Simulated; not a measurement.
# NPd3In, PBE: a self-consistent calculation at fixed positions

Program: an electronic-structure code (development build), plane waves with its own PAW datasets. The cell is a known structure type with other elements put in, then strained and with its atoms displaced. It was generated, and needn't be a real material.

## Input

Lengths are in Å, energies in eV and positions fractional. Keys for the starting density, mixing and convergence are left out.

```yaml
crystal:
  lattice:
    - [4.222429, -0.010088, -0.008968]
    - [-0.010088, 4.196475, 0.024575]
    - [-0.008968, 0.024575, 4.189946]
  atoms:
    - { symbol: "N", position: [0.534044, 0.458284, 0.551995] }
    - { symbol: Pd, position: [0.454418, 0.483403, 0.012196], spin: 1, spin_axis: [-0.73031, 0.09781, -0.67608] }
    - { symbol: Pd, position: [0.026514, 0.517438, 0.443831], spin: 1, spin_axis: [0.75192, 0.19561, 0.62956] }
    - { symbol: Pd, position: [0.491564, 0.989106, 0.465686], spin: 1, spin_axis: [0.61892, -0.77742, -0.11211] }
    - { symbol: In, position: [0.000251, 0.995652, 0.984699] }
kpoints:
  mp_grid: { grid: [4, 4, 4], shift: [0.0, 0.0, 0.0] }
magnetization:
  noncollinear: true
  spin_orbit: false
scf:
  occupations: { method: cold, width: 0.0314 }
hamiltonian:
  pseudopotentials: { kind: paw }
  xc: pbe
basis:
  ecutwfc: 420
```

## Result

- Free energy: -26899.4631 eV per cell, -5379.8926 eV per atom (its zero depends on the PAW datasets)
- Energy extrapolated to zero smearing: -26899.4630 eV per cell
- Valence electrons: 72
- k-points at the start of the run: 64
- Spin: spinor wavefunctions, with every site's spin moment under 0.01 μB

Electrons near each atom are the smooth valence density's integral over a sphere (radii in Å: N 1.02, Pd 1.40, In 1.40). The spheres may overlap, only waves up to 11 Å⁻¹ are summed, and the values aren't ionic charges.

| Atom | Electrons |
|---|---|
| N 1 | 4.88 |
| Pd 2 | 17.55 |
| Pd 3 | 17.43 |
| Pd 4 | 17.44 |
| In 5 | 11.43 |

Long-wave Fourier components of the smooth valence density, as its integral over the cell times exp(-iG·r), in electrons:

| h k l | d, Å | Re | Im |
|---|---|---|---|
| 1 0 0 | 4.222 | -8.23 | -6.34 |
| 0 1 0 | 4.196 | -8.47 | 0.28 |
| 0 0 1 | 4.190 | -7.38 | -6.88 |
| 1 -1 0 | 2.983 | -1.43 | 1.16 |
| 0 1 1 | 2.982 | -0.82 | -0.12 |
| 1 0 -1 | 2.980 | 1.18 | -0.59 |
| 1 1 0 | 2.969 | -1.26 | 6.51 |
| 1 0 1 | 2.968 | -1.31 | -2.57 |
| 0 1 -1 | 2.948 | -2.34 | -4.15 |
| 1 -1 -1 | 2.443 | 30.8 | -3.93 |
| 1 1 1 | 2.429 | 31.0 | 8.33 |
| 1 -1 1 | 2.417 | 31.9 | 8.02 |
| 1 1 -1 | 2.417 | 29.1 | -3.62 |
| 2 0 0 | 2.111 | 29.4 | 1.57 |

This state isn't known to be the ground state.
